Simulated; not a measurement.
# Au2Cs2Cl6, PBE: a self-consistent calculation at fixed positions

Program: an electronic-structure code (development build), plane waves with its own PAW datasets. The cell is strained, with displaced atoms. It was generated, and needn't be a real material.

## Input

Lengths are in Å, energies in eV and positions fractional. Keys for the starting density, mixing and convergence are left out.

```yaml
crystal:
  lattice:
    - [-0.075823, 7.562861, -0.074191]
    - [7.594623, -0.075823, -0.008874]
    - [3.76584, 3.797354, -5.316854]
  atoms:
    - { symbol: Au, position: [0.010467, 0.001114, 0.994104] }
    - { symbol: Au, position: [0.486293, 0.502328, 0.993194] }
    - { symbol: Cs, position: [0.755754, 0.24822, 0.508911] }
    - { symbol: Cs, position: [0.245922, 0.774827, 0.517164] }
    - { symbol: Cl, position: [0.288855, 0.3044, 0.431205] }
    - { symbol: Cl, position: [0.692139, 0.725618, 0.587201] }
    - { symbol: Cl, position: [0.229931, 0.229475, 0.993689] }
    - { symbol: Cl, position: [0.236562, 0.757979, 0.018659] }
    - { symbol: Cl, position: [0.75454, 0.77422, 0.979681] }
    - { symbol: Cl, position: [0.781433, 0.233693, 0.015732] }
kpoints:
  mp_grid: { grid: [3, 3, 4], shift: [0.5, 0.0, 0.5] }
magnetization:
  spin_polarized: false
scf:
  occupations: { method: methfessel_paxton, width: 0.0294 }
  lower_state_search: "off"
hamiltonian:
  pseudopotentials: { kind: paw }
  xc: pbe
basis:
  ecutwfc: 420
```

## Result

- Free energy: -44126.9808 eV per cell, -4412.6981 eV per atom (its zero depends on the PAW datasets)
- Energy extrapolated to zero smearing: -44126.9808 eV per cell
- Valence electrons: 98
- k-points at the start of the run: 18
- Spin: not polarised

Electrons near each atom are the smooth valence density's integral over a sphere (radii in Å: Au 1.40, Cs 1.40, Cl 1.28). The spheres may overlap, only waves up to 11 Å⁻¹ are summed, and the values aren't ionic charges.

| Atom | Electrons |
|---|---|
| Au 1 | 17.66 |
| Au 2 | 17.94 |
| Cs 3 | 6.68 |
| Cs 4 | 6.68 |
| Cl 5 | 6.25 |
| Cl 6 | 6.38 |
| Cl 7 | 6.20 |
| Cl 8 | 6.15 |
| Cl 9 | 6.13 |
| Cl 10 | 6.15 |

Long-wave Fourier components of the smooth valence density, as the integral over the cell of the density times exp(-iG·r), in electrons:

| h k l | d, Å | Re | Im |
|---|---|---|---|
| 1 0 1 | 6.204 | -0.22 | -2.76 |
| 0 1 1 | 6.171 | -2.13 | 0.72 |
| 0 1 0 | 6.155 | 0.76 | 0.33 |
| 1 0 0 | 6.088 | -0.56 | -2.75 |
| 1 -1 0 | 5.412 | 31.4 | 3.22 |
| 1 1 1 | 5.305 | 31.3 | -0.77 |
| 0 0 1 | 5.274 | 32.3 | 2.55 |
| 1 -1 1 | 3.801 | 28.0 | 3.74 |
| 0 2 1 | 3.797 | 26.8 | -3.67 |
| 2 0 1 | 3.780 | 27.2 | 1.69 |
| 1 1 2 | 3.771 | 27.3 | -2.70 |
| 1 -1 -1 | 3.754 | 28.3 | -1.32 |
| 1 1 0 | 3.711 | 28.0 | -1.00 |
| 2 -1 1 | 3.262 | -2.74 | -3.48 |

This state isn't known to be the ground state.
